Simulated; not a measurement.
# La2Cu2Si2, r2SCAN: a self-consistent calculation at fixed positions

Program: an electronic-structure code (development build), plane waves with its own PAW datasets. The cell is strained, with displaced atoms. It was generated, and needn't be a real material.

## Input

Lengths are in Å, energies in eV and positions fractional. Keys for the starting density, mixing and convergence are left out.

```yaml
crystal:
  lattice:
    - [4.404072, -0.050364, -0.137266]
    - [-2.245653, 3.706347, 0.020311]
    - [-0.26243, -0.106676, 8.192179]
  atoms:
    - { symbol: La, position: [0.950102, 0.003832, 0.021737] }
    - { symbol: La, position: [0.918702, 0.98477, 0.486564] }
    - { symbol: Cu, position: [0.322895, 0.640774, 0.251387] }
    - { symbol: Cu, position: [0.687706, 0.339539, 0.740785] }
    - { symbol: Si, position: [0.350345, 0.668787, 0.745823] }
    - { symbol: Si, position: [0.669614, 0.319982, 0.266831] }
kpoints:
  mp_grid: { grid: [5, 5, 3], shift: [0.5, 0.5, 0.5] }
magnetization:
  spin_polarized: false
scf:
  occupations: { method: fermi_dirac }
  lower_state_search: "off"
hamiltonian:
  pseudopotentials: { kind: paw }
  xc: r2scan
basis:
  ecutwfc: 500
```

## Result

- Free energy: -27073.1525 eV per cell, -4512.1921 eV per atom (its zero depends on the PAW datasets)
- Energy extrapolated to zero smearing: -27073.1191 eV per cell
- Valence electrons: 68
- k-points at the start of the run: 38
- Spin: not polarised

Electrons near each atom are the smooth valence density's integral over a sphere (radii in Å: La 1.40, Cu 1.40, Si 1.40). The spheres may overlap, only waves up to 11 Å⁻¹ are summed, and the values aren't ionic charges.

| Atom | Electrons |
|---|---|
| La 1 | 8.17 |
| La 2 | 8.23 |
| Cu 3 | 18.69 |
| Cu 4 | 18.56 |
| Si 5 | 3.31 |
| Si 6 | 3.48 |

Long-wave Fourier components of the smooth valence density, as the integral over the cell of the density times exp(-iG·r), in electrons:

| h k l | d, Å | Re | Im |
|---|---|---|---|
| 0 0 1 | 8.178 | -1.75 | -2.05 |
| 0 0 2 | 4.089 | -24.9 | -1.88 |
| 1 -1 0 | 3.816 | -7.40 | 5.88 |
| 1 0 0 | 3.734 | -5.14 | 5.03 |
| 0 1 0 | 3.679 | -9.40 | -0.84 |
| 1 -1 -1 | 3.514 | -23.6 | 3.64 |
| 1 0 -1 | 3.487 | 25.9 | -1.53 |
| 1 -1 1 | 3.405 | 25.1 | -2.88 |
| 0 1 -1 | 3.390 | -21.5 | -0.20 |
| 0 1 1 | 3.322 | 22.7 | 0.65 |
| 1 0 1 | 3.313 | -24.1 | -1.83 |
| 1 0 -2 | 2.856 | 17.6 | 2.34 |
| 1 -1 -2 | 2.849 | 22.8 | 0.65 |
| 0 1 -2 | 2.773 | 25.2 | 0.92 |

This state isn't known to be the ground state.
